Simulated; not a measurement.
# Au6Ge2Sr2, r2SCAN: a self-consistent calculation at fixed positions

Program: an electronic-structure code (development build), plane waves with its own PAW datasets. The cell is strained, with displaced atoms. It was generated, and needn't be a real material.

## Input

Lengths are in Å, energies in eV and positions fractional. Keys for the starting density, mixing and convergence are left out.

```yaml
crystal:
  lattice:
    - [6.372002, -0.016438, 0.008526]
    - [-0.016438, 6.471157, -0.043304]
    - [0.007518, -0.038186, 5.476277]
  atoms:
    - { symbol: Au, position: [0.019667, 0.492986, 0.441311] }
    - { symbol: Au, position: [0.986818, 0.006372, 0.470818] }
    - { symbol: Au, position: [0.521785, 0.947295, 0.509645] }
    - { symbol: Au, position: [0.494474, 0.540938, 0.531999] }
    - { symbol: Au, position: [0.240951, 0.256144, 0.819694] }
    - { symbol: Au, position: [0.786792, 0.766118, 0.163887] }
    - { symbol: Ge, position: [0.193595, 0.265656, 0.28154] }
    - { symbol: Ge, position: [0.750227, 0.750794, 0.689382] }
    - { symbol: Sr, position: [0.263754, 0.764348, 0.976278] }
    - { symbol: Sr, position: [0.752857, 0.288668, 0.049762] }
kpoints:
  mp_grid: { grid: [3, 3, 4], shift: [0.0, 0.0, 0.5] }
magnetization:
  spin_polarized: false
scf:
  occupations: { method: fermi_dirac, width: 0.0218 }
  lower_state_search: "off"
hamiltonian:
  pseudopotentials: { kind: paw }
  xc: r2scan
basis:
  ecutwfc: 500
```

## Result

- Free energy: -94698.6055 eV per cell, -9469.8605 eV per atom (its zero depends on the PAW datasets)
- Energy extrapolated to zero smearing: -94698.6012 eV per cell
- Valence electrons: 162
- k-points at the start of the run: 18
- Spin: not polarised

Electrons near each atom are the smooth valence density's integral over a sphere (radii in Å: Au 1.40, Ge 1.40, Sr 1.40). The spheres may overlap, only waves up to 11 Å⁻¹ are summed, and the values aren't ionic charges.

| Atom | Electrons |
|---|---|
| Au 1 | 18.29 |
| Au 2 | 18.05 |
| Au 3 | 18.09 |
| Au 4 | 18.02 |
| Au 5 | 17.88 |
| Au 6 | 18.02 |
| Ge 7 | 13.88 |
| Ge 8 | 13.69 |
| Sr 9 | 7.99 |
| Sr 10 | 8.00 |

Long-wave Fourier components of the smooth valence density, as the integral over the cell of the density times exp(-iG·r), in electrons:

| h k l | d, Å | Re | Im |
|---|---|---|---|
| 0 1 0 | 6.471 | -1.68 | 8.59 |
| 1 0 0 | 6.372 | 8.71 | 1.41 |
| 0 0 1 | 5.476 | -40.5 | -5.64 |
| 1 -1 0 | 4.552 | 40.3 | 18.8 |
| 1 1 0 | 4.529 | -39.5 | -5.55 |
| 0 1 -1 | 4.208 | -0.92 | -8.06 |
| 1 0 1 | 4.159 | 8.85 | -20.0 |
| 0 1 1 | 4.152 | -0.86 | -6.94 |
| 1 0 -1 | 4.148 | -5.10 | 15.6 |
| 1 -1 1 | 3.520 | -3.57 | -9.67 |
| 1 1 -1 | 3.503 | 1.27 | 1.98 |
| 1 -1 -1 | 3.481 | -6.37 | -21.9 |
| 1 1 1 | 3.477 | 5.61 | 6.52 |
| 0 2 0 | 3.235 | -8.39 | 10.4 |

This state isn't known to be the ground state.
